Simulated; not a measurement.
# Ce2Al2F8O4, PBE: a self-consistent calculation at fixed positions

Program: an electronic-structure code (development build), plane waves with its own PAW datasets. The cell is a known structure type with other elements put in, then strained and with its atoms displaced. It was generated, and needn't be a real material.

## Input

Lengths are in Å, energies in eV and positions fractional. Keys for the starting density, mixing and convergence are left out.

```yaml
crystal:
  lattice:
    - [5.106984, -0.002421, 0.0266]
    - [-2.4191, 6.683124, 0.047504]
    - [-0.573994, -1.658667, 7.007899]
  atoms:
    - { symbol: Ce, position: [0.336027, 0.374328, 0.170975] }
    - { symbol: Ce, position: [0.64382, 0.64318, 0.776506] }
    - { symbol: Al, position: [0.03944, 0.831635, 0.336824] }
    - { symbol: Al, position: [0.048359, 0.174718, 0.64169] }
    - { symbol: F, position: [0.217439, 0.685978, 0.297631] }
    - { symbol: F, position: [0.724833, 0.278322, 0.716885] }
    - { symbol: F, position: [0.139287, 0.005341, 0.182841] }
    - { symbol: F, position: [0.845072, 0.972463, 0.768078] }
    - { symbol: F, position: [0.758703, 0.682711, 0.142524] }
    - { symbol: F, position: [0.253031, 0.366964, 0.88605] }
    - { symbol: F, position: [0.279634, 0.384354, 0.595886] }
    - { symbol: F, position: [0.728369, 0.639107, 0.439695] }
    - { symbol: O, position: [0.778146, 0.245024, 0.167053] }
    - { symbol: O, position: [0.252306, 0.753674, 0.838557] }
    - { symbol: O, position: [0.202399, 0.017503, 0.599561] }
    - { symbol: O, position: [0.763387, 0.005578, 0.472282] }
kpoints:
  mp_grid: { grid: [4, 3, 3], shift: [0.0, 0.0, 0.0] }
magnetization:
  spin_polarized: false
scf:
  occupations: { method: methfessel_paxton, width: 0.0198 }
  lower_state_search: "off"
hamiltonian:
  pseudopotentials: { kind: paw }
  xc: pbe
basis:
  ecutwfc: 420
```

## Result

- Free energy: -22969.9417 eV per cell, -1435.6214 eV per atom (its zero depends on the PAW datasets)
- Energy extrapolated to zero smearing: -22969.9420 eV per cell
- Valence electrons: 110
- k-points at the start of the run: 19
- Spin: not polarised

Electrons near each atom are the smooth valence density's integral over a sphere (radii in Å: Ce 1.40, Al 1.40, F 0.96, O 0.95). The spheres may overlap, only waves up to 11 Å⁻¹ are summed, and the values aren't ionic charges.

| Atom | Electrons |
|---|---|
| Ce 1 | 9.15 |
| Ce 2 | 9.14 |
| Al 3 | 4.39 |
| Al 4 | 5.46 |
| F 5 | 6.82 |
| F 6 | 6.65 |
| F 7 | 6.74 |
| F 8 | 6.73 |
| F 9 | 6.76 |
| F 10 | 6.80 |
| F 11 | 6.84 |
| F 12 | 6.72 |
| O 13 | 5.31 |
| O 14 | 5.34 |
| O 15 | 5.68 |
| O 16 | 5.47 |

Long-wave Fourier components of the smooth valence density, as its integral over the cell times exp(-iG·r), in electrons:

| h k l | d, Å | Re | Im |
|---|---|---|---|
| 0 0 1 | 7.025 | -3.03 | 4.38 |
| 0 1 0 | 6.516 | -5.49 | 2.17 |
| 0 1 -1 | 5.413 | -11.2 | -4.03 |
| 1 0 0 | 4.749 | 3.00 | -0.49 |
| 1 -1 0 | 4.738 | 24.9 | 3.63 |
| 0 1 1 | 4.324 | -0.98 | 0.06 |
| 1 0 -1 | 4.235 | 3.17 | -0.86 |
| 1 -1 1 | 3.954 | -9.32 | 2.46 |
| 1 -1 -1 | 3.904 | 8.24 | -2.39 |
| 1 0 1 | 3.690 | -4.00 | -8.84 |
| 0 0 2 | 3.513 | -21.5 | -9.45 |
| 0 1 -2 | 3.425 | 17.9 | 2.78 |
| 1 1 0 | 3.311 | 8.99 | 5.20 |
| 1 -2 0 | 3.300 | -13.6 | -5.75 |

This state isn't known to be the ground state.
